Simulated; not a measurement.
# I4Hf2, HSE06: a self-consistent calculation at fixed positions

Program: an electronic-structure code (development build), plane waves with its own PAW datasets. The cell is a known structure type with other elements put in, then strained and with its atoms displaced. It was generated, and needn't be a real material.

## Input

Lengths are in Å, energies in eV and positions fractional. Keys for the starting density, mixing and convergence are left out.

```yaml
crystal:
  lattice:
    - [4.864019, 0.097499, 0.074728]
    - [2.239354, -9.514576, -0.027834]
    - [-0.074162, -0.032746, -4.80103]
  atoms:
    - { symbol: I, position: [0.735522, 0.524136, 0.6901] }
    - { symbol: I, position: [0.204714, 0.512883, 0.281301] }
    - { symbol: Hf, position: [0.104242, 0.801462, 0.730575] }
    - { symbol: Hf, position: [0.87171, 0.223321, 0.262475] }
    - { symbol: I, position: [0.429518, 0.135845, 0.756989] }
    - { symbol: I, position: [0.528882, 0.870011, 0.205769] }
kpoints:
  mp_grid: { grid: [3, 1, 3], shift: [0, 0, 0] }
magnetization:
  spin_polarized: false
scf:
  occupations: { method: fermi_dirac }
hamiltonian:
  pseudopotentials: { kind: paw }
  xc: hse06
basis:
  ecutwfc: 420
```

## Result

The hybrid ran on the mesh above. Its free energy and density were then corrected to a 4×2×4 mesh, by adding the change that a PBE run showed between the two meshes.

- Free energy: -61507.6803 eV per cell, -10251.2801 eV per atom (its zero depends on the PAW datasets)
- Valence electrons: 120
- k-points at the start of the run: 5
- Spin: not polarised

Electrons near each atom are the smooth valence density's integral over a sphere (radii in Å: I 1.40, Hf 1.40). The spheres may overlap, only waves up to 11 Å⁻¹ are summed, and the values aren't ionic charges.

| Atom | Electrons |
|---|---|
| I 1 | 15.06 |
| I 2 | 15.07 |
| Hf 3 | 23.35 |
| Hf 4 | 23.34 |
| I 5 | 15.01 |
| I 6 | 15.03 |

Long-wave Fourier components of the smooth valence density, as its integral over the cell times exp(-iG·r), in electrons:

| h k l | d, Å | Re | Im |
|---|---|---|---|
| 0 1 0 | 9.557 | 1.55 | 2.40 |
| 0 0 1 | 4.799 | -7.61 | -0.27 |
| 0 2 0 | 4.779 | -13.4 | -0.34 |
| 1 0 0 | 4.755 | 8.81 | -0.48 |
| 1 1 0 | 4.665 | 8.63 | -2.94 |
| 0 1 1 | 4.311 | -12.8 | 4.26 |
| 0 1 -1 | 4.267 | 30.3 | -3.28 |
| 1 -1 0 | 3.940 | -29.5 | -4.73 |
| 1 2 0 | 3.792 | -14.1 | 0.42 |
| 1 0 -1 | 3.435 | -16.9 | 0.43 |
| 0 2 1 | 3.408 | 2.83 | 4.25 |
| 1 1 -1 | 3.390 | 5.00 | -0.10 |
| 0 2 -1 | 3.365 | -9.05 | 2.27 |
| 1 0 1 | 3.324 | 3.82 | -3.01 |

This state isn't known to be the ground state.
